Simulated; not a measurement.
# Ag2LaIn, PBE0: a self-consistent calculation at fixed positions

Program: an electronic-structure code (development build), plane waves with its own PAW datasets. The cell is a crystal's, with a point defect. It was generated, and needn't be a real material.

## Input

Lengths are in Å, energies in eV and positions fractional. Keys for the starting density, mixing and convergence are left out.

```yaml
crystal:
  lattice:
    - [0.011685, 3.563601, 3.587636]
    - [3.537088, -0.005728, 3.605049]
    - [3.534233, 3.578158, -0.002872]
  atoms:
    - { symbol: Ag, position: [0.219658, 0.26333, 0.252649] }
    - { symbol: Ag, position: [0.778978, 0.730972, 0.761717] }
    - { symbol: La, position: [0.004085, 0.965859, 0.007285] }
    - { symbol: In, position: [0.525191, 0.482176, 0.501428] }
kpoints:
  mp_grid: { grid: [3, 3, 3], shift: [0, 0, 0] }
magnetization:
  spin_polarized: false
scf:
  occupations: { method: fermi_dirac }
hamiltonian:
  pseudopotentials: { kind: paw }
  xc: pbe0
basis:
  ecutwfc: 420
```

## Result

The hybrid ran on the mesh above. Its free energy and density were then corrected to a 5×4×5 mesh, by adding the change that a PBE run showed between the two meshes.

- Free energy: -27042.2955 eV per cell, -6760.5739 eV per atom (its zero depends on the PAW datasets)
- Valence electrons: 62
- k-points at the start of the run: 14
- Spin: not polarised

Electrons near each atom are the smooth valence density's integral over a sphere (radii in Å: Ag 1.40, La 1.40, In 1.40). The spheres may overlap, only waves up to 11 Å⁻¹ are summed, and the values aren't ionic charges.

| Atom | Electrons |
|---|---|
| Ag 1 | 18.15 |
| Ag 2 | 18.15 |
| La 3 | 8.21 |
| In 4 | 11.46 |

Long-wave Fourier components of the smooth valence density, as the integral over the cell of the density times exp(-iG·r), in electrons:

| h k l | d, Å | Re | Im |
|---|---|---|---|
| 0 1 0 | 4.128 | -6.59 | 0.18 |
| 0 0 1 | 4.124 | -2.57 | -0.23 |
| 1 1 1 | 4.120 | -6.91 | 1.47 |
| 1 0 0 | 4.102 | 2.30 | 1.36 |
| 1 1 0 | 3.598 | -14.5 | -0.04 |
| 1 0 1 | 3.574 | -13.9 | -0.68 |
| 0 1 1 | 3.530 | -14.5 | 2.51 |
| 0 1 -1 | 2.543 | 30.9 | 2.86 |
| 2 1 1 | 2.528 | 29.9 | -1.42 |
| 1 2 1 | 2.525 | 30.7 | 1.16 |
| 1 0 -1 | 2.514 | 30.4 | 0.18 |
| 1 1 2 | 2.514 | 30.5 | -1.62 |
| 1 -1 0 | 2.508 | 29.5 | -2.60 |
| 1 2 0 | 2.170 | -3.24 | 0.41 |

This state isn't known to be the ground state.
